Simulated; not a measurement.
# GdNi2Cu2, PBE: a self-consistent calculation at fixed positions

Program: an electronic-structure code (development build), plane waves with its own PAW datasets. The cell is a known structure type with other elements put in, then strained and with its atoms displaced. It was generated, and needn't be a real material.

## Input

Lengths are in Å, energies in eV and positions fractional. Keys for the starting density, mixing and convergence are left out.

```yaml
crystal:
  lattice:
    - [-0.011251, 4.036912, 0.027189]
    - [4.014121, -0.011251, 0.050885]
    - [1.942792, 1.981496, -4.632497]
  atoms:
    - { symbol: Gd, position: [0.036202, 0.983627, 0.05484] }
    - { symbol: Ni, position: [0.760117, 0.280016, 0.438654] }
    - { symbol: Ni, position: [0.225102, 0.836911, 0.468373] }
    - { symbol: Cu, position: [0.397103, 0.410952, 0.280608] }
    - { symbol: Cu, position: [0.634321, 0.632572, 0.740562] }
kpoints:
  mp_grid: { grid: [5, 5, 4], shift: [0.0, 0.0, 0.5] }
magnetization:
  spin_polarized: false
scf:
  occupations: { method: fermi_dirac }
  lower_state_search: "off"
hamiltonian:
  pseudopotentials: { kind: paw }
  xc: pbe
basis:
  ecutwfc: 420
```

## Result

- Free energy: -34253.8433 eV per cell, -6850.7687 eV per atom (its zero depends on the PAW datasets)
- Energy extrapolated to zero smearing: -34253.3815 eV per cell
- Valence electrons: 92
- k-points at the start of the run: 50
- Spin: not polarised

Electrons near each atom are the smooth valence density's integral over a sphere (radii in Å: Gd 1.40, Ni 1.38, Cu 1.40). The spheres may overlap, only waves up to 11 Å⁻¹ are summed, and the values aren't ionic charges.

| Atom | Electrons |
|---|---|
| Gd 1 | 15.99 |
| Ni 2 | 18.22 |
| Ni 3 | 17.98 |
| Cu 4 | 19.50 |
| Cu 5 | 18.66 |

Long-wave Fourier components of the smooth valence density, as its integral over the cell times exp(-iG·r), in electrons:

| h k l | d, Å | Re | Im |
|---|---|---|---|
| 0 0 1 | 4.670 | -21.4 | -13.6 |
| 1 0 0 | 3.724 | -7.85 | -0.31 |
| 0 1 0 | 3.721 | -6.86 | 2.71 |
| 1 0 1 | 3.687 | -8.26 | -3.83 |
| 0 1 1 | 3.654 | -12.8 | 1.08 |
| 1 -1 0 | 2.854 | 14.6 | -12.4 |
| 1 1 1 | 2.838 | 9.00 | -12.0 |
| 0 1 -1 | 2.491 | 25.5 | 3.76 |
| 1 0 -1 | 2.482 | 24.0 | 1.60 |
| 1 1 0 | 2.455 | 34.9 | -9.57 |
| 1 0 2 | 2.449 | 26.1 | -13.2 |
| 1 -1 1 | 2.445 | 22.8 | 10.2 |
| 0 1 2 | 2.430 | 38.1 | -9.09 |
| 1 -1 -1 | 2.426 | 26.3 | 2.32 |

This state isn't known to be the ground state.
